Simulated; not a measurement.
# In4As4Ca2, r2SCAN: a self-consistent calculation at fixed positions

Program: an electronic-structure code (development build), plane waves with its own PAW datasets. The cell matches entry 7707644 of the Crystallography Open Database, at 1.019 times its volume per atom.

## Input

Lengths are in Å, energies in eV and positions fractional. Keys for the starting density, mixing and convergence are left out.

```yaml
crystal:
  lattice:
    - [4.174207, 0.0, 0.0]
    - [-2.087104, 3.614973, 0.0]
    - [0.0, 0.0, 17.837133]
  atoms:
    - { symbol: In, position: [0.33333, 0.66667, 0.17198] }
    - { symbol: In, position: [0.66667, 0.33333, 0.67198] }
    - { symbol: In, position: [0.33333, 0.66667, 0.32802] }
    - { symbol: In, position: [0.66667, 0.33333, 0.82802] }
    - { symbol: As, position: [0.33333, 0.66667, 0.60362] }
    - { symbol: As, position: [0.66667, 0.33333, 0.10362] }
    - { symbol: As, position: [0.33333, 0.66667, 0.89638] }
    - { symbol: As, position: [0.66667, 0.33333, 0.39638] }
    - { symbol: Ca, position: [0.0, 0.0, 0.0] }
    - { symbol: Ca, position: [0.0, 0.0, 0.5] }
kpoints:
  mp_grid: { grid: [5, 5, 1], shift: [0.0, 0.0, 0.5] }
magnetization:
  spin_polarized: false
scf:
  occupations: { method: fermi_dirac }
  lower_state_search: "off"
hamiltonian:
  pseudopotentials: { kind: paw }
  xc: r2scan
basis:
  ecutwfc: 500
```

## Result

- Free energy: -45556.7215 eV per cell, -4555.6722 eV per atom (its zero depends on the PAW datasets)
- Energy extrapolated to zero smearing: -45556.7214 eV per cell
- Valence electrons: 132
- k-points at the start of the run: 5
- Spin: not polarised

Electrons near each atom are the smooth valence density's integral over a sphere (radii in Å: In 1.40, As 1.40, Ca 1.40). The spheres may overlap, only waves up to 11 Å⁻¹ are summed, and the values aren't ionic charges.

| Atom | Electrons |
|---|---|
| In 1 | 11.47 |
| In 2 | 11.47 |
| In 3 | 11.47 |
| In 4 | 11.47 |
| As 5 | 14.20 |
| As 6 | 14.20 |
| As 7 | 14.20 |
| As 8 | 14.20 |
| Ca 9 | 8.39 |
| Ca 10 | 8.39 |

Long-wave Fourier components of the smooth valence density, as its integral over the cell times exp(-iG·r), in electrons:

| h k l | d, Å | Re | Im |
|---|---|---|---|
| 0 0 2 | 8.919 | 6.52 | 0.00 |
| 0 0 4 | 4.459 | -42.8 | 0.00 |
| 1 0 0 | 3.615 | -27.4 | 0.00 |
| 1 -1 0 | 3.615 | -27.4 | 0.00 |
| 0 1 0 | 3.615 | -27.4 | 0.00 |
| 1 0 1 | 3.543 | -2.77 | 0.00 |
| 1 0 -1 | 3.543 | 2.77 | 0.00 |
| 1 -1 1 | 3.543 | 2.77 | 0.00 |
| 1 -1 -1 | 3.543 | -2.77 | 0.00 |
| 0 1 1 | 3.543 | 2.77 | 0.00 |
| 0 1 -1 | 3.543 | -2.77 | 0.00 |
| 1 0 2 | 3.350 | 15.6 | 0.00 |
| 1 0 -2 | 3.350 | 15.6 | 0.00 |
| 1 -1 2 | 3.350 | 15.6 | 0.00 |

This state isn't known to be the ground state.
